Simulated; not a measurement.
# Pd2Mn2K2F4Zn, a composed functional +U: a self-consistent calculation at fixed positions

Program: an electronic-structure code (development build), plane waves with its own PAW datasets. The cell is a stack of two films. It was generated, and needn't be a real material.

## Input

Lengths are in Å, energies in eV and positions fractional. Keys for the starting density, mixing and convergence are left out.

```yaml
crystal:
  lattice:
    - [3.52765, 0.036918, -0.05435]
    - [0.036918, 3.576672, 0.053348]
    - [-0.210569, 0.206686, 14.363996]
  atoms:
    - { symbol: Pd, position: [0.508594, 0.424489, 0.124879], spin: 1.0 }
    - { symbol: Pd, position: [0.581689, 0.352458, 0.305008], spin: 1.0 }
    - { symbol: Mn, position: [0.06796, 0.905412, 0.047594], spin: 4.5 }
    - { symbol: Mn, position: [0.049495, 0.982134, 0.206116], spin: 4.5 }
    - { symbol: K, position: [0.308448, 0.601855, 0.860567], spin: 0.0 }
    - { symbol: K, position: [0.282287, 0.601743, 0.503419], spin: 0.0 }
    - { symbol: F, position: [0.800869, 0.58718, 0.690293], spin: 0.0 }
    - { symbol: F, position: [0.351531, 0.056336, 0.676209], spin: 0.0 }
    - { symbol: Zn, position: [0.817395, 0.07597, 0.680894], spin: 0.0 }
    - { symbol: F, position: [0.831741, 0.083835, 0.490411], spin: 0.0 }
    - { symbol: F, position: [0.780307, 0.084553, 0.851435], spin: 0.0 }
kpoints:
  mp_grid: { grid: [5, 5, 2], shift: [0.5, 0.0, 0.5] }
magnetization:
  spin_polarized: true
scf:
  occupations: { method: fermi_dirac }
hamiltonian:
  pseudopotentials: { kind: paw }
  xc: { exchange: slater, correlation: pbe }
  hubbard:
    projectors: all-electron-ortho-atomic
    sites: [{ species: Mn, l: d, u_eff: 1.95 }]
basis:
  ecutwfc: 420
```

## Result

- Free energy: -30515.9098 eV per cell, -2774.1736 eV per atom (its zero depends on the PAW datasets)
- Energy extrapolated to zero smearing: -30515.8765 eV per cell
- Valence electrons: 124
- k-points at the start of the run: 25
- Spin: collinear
- Total spin moment of the cell: about 0.2 μB

Electrons near each atom are the smooth valence density's integral over a sphere (radii in Å: Pd 1.40, Mn 1.40, K 1.40, F 0.96, Zn 1.40). The spheres may overlap, only waves up to 11 Å⁻¹ are summed, and the values aren't ionic charges. The spin moments are the program's own, from other spheres that don't overlap.

| Atom | Electrons | Spin moment, μB |
|---|---|---|
| Pd 1 | 17.36 | 0.06 |
| Pd 2 | 17.08 | -0.13 |
| Mn 3 | 14.05 | 3.98 |
| Mn 4 | 14.18 | -3.85 |
| K 5 | 7.92 | 0.00 |
| K 6 | 7.92 | 0.00 |
| F 7 | 6.79 | 0.00 |
| F 8 | 6.84 | 0.00 |
| Zn 9 | 13.34 | 0.00 |
| F 10 | 6.62 | 0.00 |
| F 11 | 6.63 | 0.01 |

Long-wave Fourier components of the smooth valence density, as its integral over the cell times exp(-iG·r), in electrons:

| h k l | d, Å | Re | Im |
|---|---|---|---|
| 0 0 1 | 14.354 | 8.02 | -12.2 |
| 0 0 2 | 7.177 | -18.0 | -24.8 |
| 0 0 3 | 4.785 | -2.77 | -6.09 |
| 0 0 4 | 3.589 | -2.93 | 2.59 |
| 0 1 0 | 3.575 | 10.5 | -11.2 |
| 1 0 0 | 3.526 | -0.62 | 8.08 |
| 0 1 1 | 3.493 | -6.77 | 16.7 |
| 1 0 -1 | 3.449 | 10.8 | -17.3 |
| 0 1 -1 | 3.445 | 10.3 | -2.57 |
| 1 0 1 | 3.400 | -2.67 | -2.37 |
| 0 1 2 | 3.239 | 1.34 | 3.77 |
| 1 0 -2 | 3.204 | 10.3 | -5.71 |
| 0 1 -2 | 3.163 | -2.92 | 23.3 |
| 1 0 2 | 3.127 | 4.91 | -19.6 |

This state isn't known to be the ground state.
